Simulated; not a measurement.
# O2Na5SNi, a composed functional: a self-consistent calculation at fixed positions

Program: an electronic-structure code (development build), plane waves with its own PAW datasets. The cell is a slab in vacuum. It was generated, and needn't be a real material.

## Input

Lengths are in Å, energies in eV and positions fractional. Keys for the starting density, mixing and convergence are left out.

```yaml
crystal:
  lattice:
    - [4.641195, 0.0, 0.0]
    - [0.016165, 4.453302, 0.0]
    - [0.0, 0.0, 23.14075355]
  atoms:
    - { symbol: O, position: [0.114352, 0.077833, 0.61666419] }
    - { symbol: O, position: [0.066932, 0.035738, 0.46834274] }
    - { symbol: Na, position: [0.109232, 0.570748, 0.63268266] }
    - { symbol: Na, position: [0.629516, 0.086541, 0.62858956] }
    - { symbol: Na, position: [0.055294, 0.52049, 0.45614237] }
    - { symbol: Na, position: [0.559593, 0.039168, 0.44870399] }
    - { symbol: S, position: [0.52645, 0.510582, 0.36731734] }
    - { symbol: Na, position: [0.017544, 0.011876, 0.37179368] }
    - { symbol: Ni, position: [0.086205, 0.061994, 0.53945581], spin: -0.96 }
kpoints:
  mp_grid: { grid: [4, 4, 1], shift: [0.0, 0.5, 0.0] }
magnetization:
  spin_polarized: true
scf:
  occupations: { method: gaussian, width: 0.0896 }
  lower_state_search: "off"
hamiltonian:
  pseudopotentials: { kind: paw }
  xc:
    exchange: { pbe: { weight: 1.0, kappa: 0.553, mu: 0.2423 } }
    correlation: pbesol
efield:
  axis: 3
  dipole_correction: true
basis:
  ecutwfc: 420
```

## Result

- Free energy: -15337.4917 eV per cell, -1704.1657 eV per atom (its zero depends on the PAW datasets)
- Valence electrons: 81
- Spin: collinear
- Total spin moment of the cell: about -1.3 μB

Electrons near each atom are the smooth valence density's integral over a sphere (radii in Å: O 0.95, Na 1.40, S 1.32, Ni 1.38). The spheres may overlap, only waves up to 11 Å⁻¹ are summed, and the values aren't ionic charges. The spin moments are the program's own, from other spheres that don't overlap.

| Atom | Electrons | Spin moment, μB |
|---|---|---|
| O 1 | 5.62 | -0.10 |
| O 2 | 5.75 | -0.18 |
| Na 3 | 8.39 | 0.00 |
| Na 4 | 8.33 | 0.01 |
| Na 5 | 8.45 | 0.00 |
| Na 6 | 8.39 | 0.00 |
| S 7 | 5.12 | -0.20 |
| Na 8 | 8.26 | 0.00 |
| Ni 9 | 18.59 | -0.79 |

Long-wave Fourier components of the smooth valence density, as its integral over the cell times exp(-iG·r), in electrons:

| h k l | d, Å | Re | Im |
|---|---|---|---|
| 0 0 1 | 23.141 | -67.0 | 4.11 |
| 0 0 2 | 11.570 | 33.8 | -5.06 |
| 0 0 3 | 7.714 | -0.77 | 1.66 |
| 0 0 4 | 5.785 | -15.5 | 4.63 |
| 1 0 0 | 4.641 | 26.6 | -13.2 |
| 0 0 5 | 4.628 | 11.5 | -10.4 |
| 1 0 1 | 4.551 | -20.1 | 16.0 |
| 1 0 -1 | 4.551 | -27.5 | 8.24 |
| 0 1 0 | 4.453 | 27.2 | -11.6 |
| 0 1 1 | 4.373 | -21.7 | 13.3 |
| 0 1 -1 | 4.373 | -27.5 | 7.42 |
| 1 0 2 | 4.308 | 10.8 | -15.6 |
| 1 0 -2 | 4.308 | 22.8 | -2.77 |
| 0 1 2 | 4.156 | 13.0 | -12.7 |

This state isn't known to be the ground state.
